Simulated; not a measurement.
# SnCoTb, PBE: a self-consistent calculation at fixed positions

Program: an electronic-structure code (development build), plane waves with its own PAW datasets. The cell is a known structure type with other elements put in, at an estimated volume. It was generated, and needn't be a real material.

## Input

Lengths are in Å, energies in eV and positions fractional. Keys for the starting density, mixing and convergence are left out.

```yaml
crystal:
  lattice:
    - [0.0, 3.25956512, 3.25956512]
    - [3.25956512, 0.0, 3.25956512]
    - [3.25956512, 3.25956512, 0.0]
  atoms:
    - { symbol: Sn, position: [0.0, 0.0, 0.0], spin: 0.0 }
    - { symbol: Co, position: [0.25, 0.25, 0.25], spin: 3.0 }
    - { symbol: Tb, position: [0.5, 0.5, 0.5], spin: -6.0 }
kpoints:
  mp_grid: { grid: [5, 5, 5], shift: [0.0, 0.0, 0.0] }
magnetization:
  spin_polarized: true
scf:
  occupations: { method: cold, width: 0.0649 }
hamiltonian:
  pseudopotentials: { kind: paw }
  xc: pbe
basis:
  ecutwfc: 420
```

## Result

- Free energy: -21095.0605 eV per cell, -7031.6868 eV per atom (its zero depends on the PAW datasets)
- Energy extrapolated to zero smearing: -21095.0598 eV per cell
- Valence electrons: 50
- k-points at the start of the run: 63 (the crystal's symmetry wasn't imposed)
- Spin: collinear
- Total spin moment of the cell: about -7.4 μB

Electrons near each atom are the smooth valence density's integral over a sphere (radii in Å: Sn 1.40, Co 1.39, Tb 1.40). The spheres may overlap, only waves up to 11 Å⁻¹ are summed, and the values aren't ionic charges. The spin moments are the program's own, from other spheres that don't overlap.

| Atom | Electrons | Spin moment, μB |
|---|---|---|
| Sn 1 | 12.33 | -0.05 |
| Co 2 | 16.49 | -1.13 |
| Tb 3 | 16.78 | -5.95 |

Long-wave Fourier components of the smooth valence density, as the integral over the cell of the density times exp(-iG·r), in electrons:

| h k l | d, Å | Re | Im |
|---|---|---|---|
| 0 0 1 | 3.764 | -3.70 | -14.0 |
| 0 1 0 | 3.764 | -3.70 | -14.0 |
| 1 0 0 | 3.764 | -3.70 | -14.0 |
| 1 1 1 | 3.764 | -3.70 | 14.0 |
| 0 1 1 | 3.260 | 7.81 | 0.00 |
| 1 0 1 | 3.260 | 7.79 | 0.00 |
| 1 1 0 | 3.260 | 7.79 | 0.00 |
| 0 1 -1 | 2.305 | 25.9 | 0.00 |
| 1 0 -1 | 2.305 | 25.9 | 0.00 |
| 1 1 2 | 2.305 | 25.9 | 0.00 |
| 1 2 1 | 2.305 | 25.9 | 0.00 |
| 1 -1 0 | 2.305 | 25.9 | 0.00 |
| 2 1 1 | 2.305 | 25.9 | 0.00 |
| 0 1 2 | 1.966 | -2.37 | 9.34 |

This state isn't known to be the ground state. An open f shell has many self-consistent states, and a run often ends in a higher one.
